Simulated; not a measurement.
# Na2C2F8, r2SCAN: a self-consistent calculation at fixed positions

Program: an electronic-structure code (development build), plane waves with its own PAW datasets. The cell is a known structure type with other elements put in, then strained and with its atoms displaced. It was generated, and needn't be a real material.

## Input

Lengths are in Å, energies in eV and positions fractional. Keys for the starting density, mixing and convergence are left out.

```yaml
crystal:
  lattice:
    - [3.187104, 3.001721, 0.000446]
    - [3.325303, -3.152608, 0.052356]
    - [-0.052453, 0.0563, -6.742872]
  atoms:
    - { symbol: Na, position: [0.659232, 0.352002, 0.765938] }
    - { symbol: Na, position: [0.330623, 0.650209, 0.250746] }
    - { symbol: C, position: [0.145172, 0.848085, 0.748086] }
    - { symbol: C, position: [0.850956, 0.177793, 0.248395] }
    - { symbol: F, position: [0.289285, 0.677308, 0.914256] }
    - { symbol: F, position: [0.702572, 0.28863, 0.417849] }
    - { symbol: F, position: [0.716378, 0.283176, 0.085066] }
    - { symbol: F, position: [0.292325, 0.694684, 0.588611] }
    - { symbol: F, position: [0.195916, 0.145445, 0.740941] }
    - { symbol: F, position: [0.810097, 0.889786, 0.271916] }
    - { symbol: F, position: [0.165046, 0.193839, 0.254718] }
    - { symbol: F, position: [0.882032, 0.807465, 0.754585] }
kpoints:
  mp_grid: { grid: [4, 4, 3], shift: [0.5, 0.5, 0.0] }
magnetization:
  spin_polarized: false
scf:
  occupations: { method: fermi_dirac, width: 0.0619 }
  lower_state_search: "off"
hamiltonian:
  pseudopotentials: { kind: paw }
  xc: r2scan
basis:
  ecutwfc: 500
```

## Result

- Free energy: -9949.2414 eV per cell, -829.1034 eV per atom (its zero depends on the PAW datasets)
- Energy extrapolated to zero smearing: -9949.2257 eV per cell
- Valence electrons: 82
- k-points at the start of the run: 24
- Spin: not polarised

Electrons near each atom are the smooth valence density's integral over a sphere (radii in Å: Na 1.40, C 1.06, F 0.96). The spheres may overlap, only waves up to 11 Å⁻¹ are summed, and the values aren't ionic charges.

| Atom | Electrons |
|---|---|
| Na 1 | 8.41 |
| Na 2 | 8.40 |
| C 3 | 6.15 |
| C 4 | 5.78 |
| F 5 | 6.82 |
| F 6 | 6.87 |
| F 7 | 6.90 |
| F 8 | 6.86 |
| F 9 | 6.86 |
| F 10 | 6.90 |
| F 11 | 6.87 |
| F 12 | 7.09 |

Long-wave Fourier components of the smooth valence density, as its integral over the cell times exp(-iG·r), in electrons:

| h k l | d, Å | Re | Im |
|---|---|---|---|
| 0 0 1 | 6.742 | -0.46 | 0.29 |
| 0 1 0 | 4.574 | -0.99 | -1.81 |
| 1 0 0 | 4.371 | 1.21 | -1.74 |
| 0 1 -1 | 3.826 | 5.05 | 0.98 |
| 0 1 1 | 3.745 | -8.14 | -2.22 |
| 1 0 1 | 3.670 | 4.89 | 1.03 |
| 1 0 -1 | 3.666 | -5.35 | -0.30 |
| 0 0 2 | 3.371 | -29.5 | 2.83 |
| 1 1 0 | 3.253 | 29.6 | 3.34 |
| 1 -1 0 | 3.074 | -4.93 | 0.78 |
| 1 1 -1 | 2.948 | 0.38 | -0.30 |
| 1 1 1 | 2.913 | 1.70 | 0.51 |
| 1 -1 1 | 2.815 | 15.6 | 0.91 |
| 1 -1 -1 | 2.780 | -17.8 | -1.09 |

This state isn't known to be the ground state.
